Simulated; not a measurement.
# GeBaAg2Se4, PBE: a self-consistent calculation at fixed positions

Program: an electronic-structure code (development build), plane waves with its own PAW datasets. The cell is strained, with displaced atoms. It was generated, and needn't be a real material.

## Input

Lengths are in Å, energies in eV and positions fractional. Keys for the starting density, mixing and convergence are left out.

```yaml
crystal:
  lattice:
    - [-3.496764, 3.41879, 4.106311]
    - [3.62713, -3.564041, 4.345628]
    - [3.526452, 3.592891, -4.234139]
  atoms:
    - { symbol: Ge, position: [0.474322, 0.473233, 0.962998] }
    - { symbol: Ba, position: [0.991865, 0.015318, 0.005617] }
    - { symbol: Ag, position: [0.690253, 0.184229, 0.48998] }
    - { symbol: Ag, position: [0.303558, 0.792395, 0.491995] }
    - { symbol: Se, position: [0.845421, 0.857276, 0.36433] }
    - { symbol: Se, position: [0.48529, 0.496202, 0.624086] }
    - { symbol: Se, position: [0.159758, 0.563949, 0.012846] }
    - { symbol: Se, position: [0.550028, 0.14449, 0.999408] }
kpoints:
  mp_grid: { grid: [4, 3, 4], shift: [0.5, 0.5, 0.5] }
magnetization:
  spin_polarized: false
scf:
  occupations: { method: fermi_dirac }
  lower_state_search: "off"
hamiltonian:
  pseudopotentials: { kind: paw }
  xc: pbe
basis:
  ecutwfc: 420
```

## Result

- Free energy: -47307.2153 eV per cell, -5913.4019 eV per atom (its zero depends on the PAW datasets)
- Energy extrapolated to zero smearing: -47307.2120 eV per cell
- Valence electrons: 126
- k-points at the start of the run: 24
- Spin: not polarised

Electrons near each atom are the smooth valence density's integral over a sphere (radii in Å: Ge 1.40, Ba 1.40, Ag 1.40, Se 1.40). The spheres may overlap, only waves up to 11 Å⁻¹ are summed, and the values aren't ionic charges.

| Atom | Electrons |
|---|---|
| Ge 1 | 13.12 |
| Ba 2 | 7.36 |
| Ag 3 | 18.00 |
| Ag 4 | 18.05 |
| Se 5 | 15.07 |
| Se 6 | 15.11 |
| Se 7 | 15.13 |
| Se 8 | 15.06 |

Long-wave Fourier components of the smooth valence density, as the integral over the cell of the density times exp(-iG·r), in electrons:

| h k l | d, Å | Re | Im |
|---|---|---|---|
| 0 1 0 | 5.543 | -3.66 | 3.23 |
| 0 1 -1 | 5.490 | -25.2 | 3.01 |
| 1 0 -1 | 5.375 | -3.79 | 3.29 |
| 1 0 0 | 5.301 | -28.5 | 1.01 |
| 0 0 1 | 5.028 | -5.81 | -1.09 |
| 1 -1 0 | 4.983 | -9.49 | 4.67 |
| 1 1 -1 | 4.222 | -29.3 | 3.75 |
| 1 -1 -1 | 3.575 | 5.52 | -6.00 |
| 1 -1 1 | 3.504 | 7.01 | 1.93 |
| 0 2 -1 | 3.299 | 26.1 | -34.4 |
| 1 1 -2 | 3.239 | 36.9 | 33.2 |
| 1 1 0 | 3.228 | 35.7 | 39.1 |
| 2 0 -1 | 3.149 | 26.8 | -35.3 |
| 1 -2 0 | 3.014 | -7.61 | -18.2 |

This state isn't known to be the ground state.
